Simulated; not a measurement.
# B3HgO6, r2SCAN with spin-orbit coupling: a self-consistent calculation at fixed positions

Program: an electronic-structure code (development build), plane waves with its own PAW datasets. The cell is a known structure type with other elements put in, at an estimated volume. It was generated, and needn't be a real material.

## Input

Lengths are in Å, energies in eV and positions fractional. Keys for the starting density, mixing and convergence are left out.

```yaml
crystal:
  lattice:
    - [3.442408, 2.415394, 0.0]
    - [3.442408, -2.415394, 0.0]
    - [1.695391, 0.0, -6.064028]
  atoms:
    - { symbol: B, position: [0.709, 0.291, 0.5] }
    - { symbol: B, position: [0.308, 0.196, 0.306] }
    - { symbol: B, position: [0.804, 0.692, 0.694] }
    - { symbol: Hg, position: [0.0, 0.0, 0.0] }
    - { symbol: O, position: [0.395, 0.313, 0.451] }
    - { symbol: O, position: [0.687, 0.605, 0.549] }
    - { symbol: O, position: [0.498, 0.086, 0.124] }
    - { symbol: O, position: [0.914, 0.502, 0.876] }
    - { symbol: O, position: [0.793, 0.023, 0.684] }
    - { symbol: O, position: [0.977, 0.207, 0.316] }
kpoints:
  mp_grid: { grid: [5, 5, 3], shift: [0.5, 0.5, 0.5] }
magnetization:
  noncollinear: true
  spin_orbit: true
scf:
  occupations: { method: cold, width: 0.0472 }
hamiltonian:
  pseudopotentials: { kind: paw_fr }
  xc: r2scan
basis:
  ecutwfc: 500
```

## Result

- Free energy: -17685.3010 eV per cell, -1768.5301 eV per atom (its zero depends on the PAW datasets)
- Energy extrapolated to zero smearing: -17685.3005 eV per cell
- Valence electrons: 65
- k-points at the start of the run: 24
- Spin: spinor wavefunctions, with every site's spin moment under 0.01 μB

Electrons near each atom are the smooth valence density's integral over a sphere (radii in Å: B 1.15, Hg 1.40, O 0.95). The spheres may overlap, only waves up to 11 Å⁻¹ are summed, and the values aren't ionic charges.

| Atom | Electrons |
|---|---|
| B 1 | 5.81 |
| B 2 | 5.99 |
| B 3 | 5.99 |
| Hg 4 | 18.62 |
| O 5 | 6.15 |
| O 6 | 6.15 |
| O 7 | 5.90 |
| O 8 | 5.90 |
| O 9 | 6.06 |
| O 10 | 6.06 |

Long-wave Fourier components of the smooth valence density, as its integral over the cell times exp(-iG·r), in electrons:

| h k l | d, Å | Re | Im |
|---|---|---|---|
| 0 0 1 | 6.064 | 6.25 | 0.00 |
| 0 1 0 | 3.904 | 13.9 | -11.4 |
| 1 0 0 | 3.904 | 13.9 | 11.4 |
| 0 1 1 | 3.549 | 6.53 | -1.44 |
| 1 0 1 | 3.549 | 6.53 | 1.44 |
| 1 1 0 | 3.315 | 5.05 | 0.00 |
| 1 1 1 | 3.308 | 6.12 | 0.00 |
| 0 1 -1 | 3.069 | 24.6 | 7.17 |
| 1 0 -1 | 3.069 | 24.6 | -7.17 |
| 0 0 2 | 3.032 | 13.3 | 0.00 |
| 1 1 -1 | 2.627 | 8.04 | 0.00 |
| 1 1 2 | 2.615 | 14.1 | 0.00 |
| 0 1 2 | 2.603 | 8.40 | -7.17 |
| 1 0 2 | 2.603 | 8.40 | 7.17 |

A later search on this cell and these settings reached a lower state, so the state above isn't the ground state.
